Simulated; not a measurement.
# Gd2Cl6, a composed functional: a self-consistent calculation at fixed positions

Program: an electronic-structure code (development build), plane waves with its own PAW datasets. The cell is strained, with displaced atoms. It was generated, and needn't be a real material.

## Input

Lengths are in Å, energies in eV and positions fractional. Keys for the starting density, mixing and convergence are left out.

```yaml
crystal:
  lattice:
    - [7.615413, -0.000844, -0.115157]
    - [-3.808437, 6.374932, -0.112868]
    - [-0.064202, -0.109728, 4.194189]
  atoms:
    - { symbol: Gd, position: [0.337846, 0.666565, 0.243679] }
    - { symbol: Gd, position: [0.669273, 0.332436, 0.750943] }
    - { symbol: Cl, position: [0.394996, 0.304971, 0.259908] }
    - { symbol: Cl, position: [0.087559, 0.388651, 0.748876] }
    - { symbol: Cl, position: [0.694339, 0.086278, 0.257741] }
    - { symbol: Cl, position: [0.604324, 0.694098, 0.744426] }
    - { symbol: Cl, position: [0.911454, 0.605664, 0.23482] }
    - { symbol: Cl, position: [0.295001, 0.902781, 0.74901] }
kpoints:
  mp_grid: { grid: [3, 3, 4], shift: [0.5, 0.0, 0.5] }
magnetization:
  spin_polarized: false
scf:
  occupations: { method: fermi_dirac }
  lower_state_search: standard
hamiltonian:
  pseudopotentials: { kind: paw }
  xc: { exchange: r2scan, correlation: pbesol }
basis:
  ecutwfc: 500
```

## Result

- Free energy: -25238.0283 eV per cell, -3154.7535 eV per atom (its zero depends on the PAW datasets)
- Energy extrapolated to zero smearing: -25237.8729 eV per cell
- Valence electrons: 78
- k-points at the start of the run: 18
- Spin: not polarised

Electrons near each atom are the smooth valence density's integral over a sphere (radii in Å: Gd 1.40, Cl 1.28). The spheres may overlap, only waves up to 11 Å⁻¹ are summed, and the values aren't ionic charges.

| Atom | Electrons |
|---|---|
| Gd 1 | 15.53 |
| Gd 2 | 15.53 |
| Cl 3 | 6.26 |
| Cl 4 | 6.27 |
| Cl 5 | 6.28 |
| Cl 6 | 6.27 |
| Cl 7 | 6.27 |
| Cl 8 | 6.27 |

Long-wave Fourier components of the smooth valence density, as the integral over the cell of the density times exp(-iG·r), in electrons:

| h k l | d, Å | Re | Im |
|---|---|---|---|
| 1 -1 0 | 6.538 | -18.5 | 0.45 |
| 1 0 0 | 6.530 | -18.5 | 0.22 |
| 0 1 0 | 6.368 | -18.5 | 0.12 |
| 0 0 1 | 4.188 | 0.30 | 0.05 |
| 2 -1 0 | 3.806 | 14.2 | -1.31 |
| 1 -2 0 | 3.710 | 14.2 | -0.28 |
| 1 1 0 | 3.705 | 14.9 | -0.53 |
| 1 0 -1 | 3.614 | 13.3 | -0.96 |
| 0 1 -1 | 3.587 | -13.7 | 0.88 |
| 1 -1 1 | 3.528 | 12.3 | -0.53 |
| 1 -1 -1 | 3.525 | -13.5 | 0.29 |
| 1 0 1 | 3.443 | -12.1 | 0.53 |
| 0 1 1 | 3.417 | 12.0 | 0.76 |
| 2 -2 0 | 3.269 | -12.2 | 0.75 |

This state isn't known to be the ground state. Spin polarisation was switched off, and a magnetic state may lie much lower.
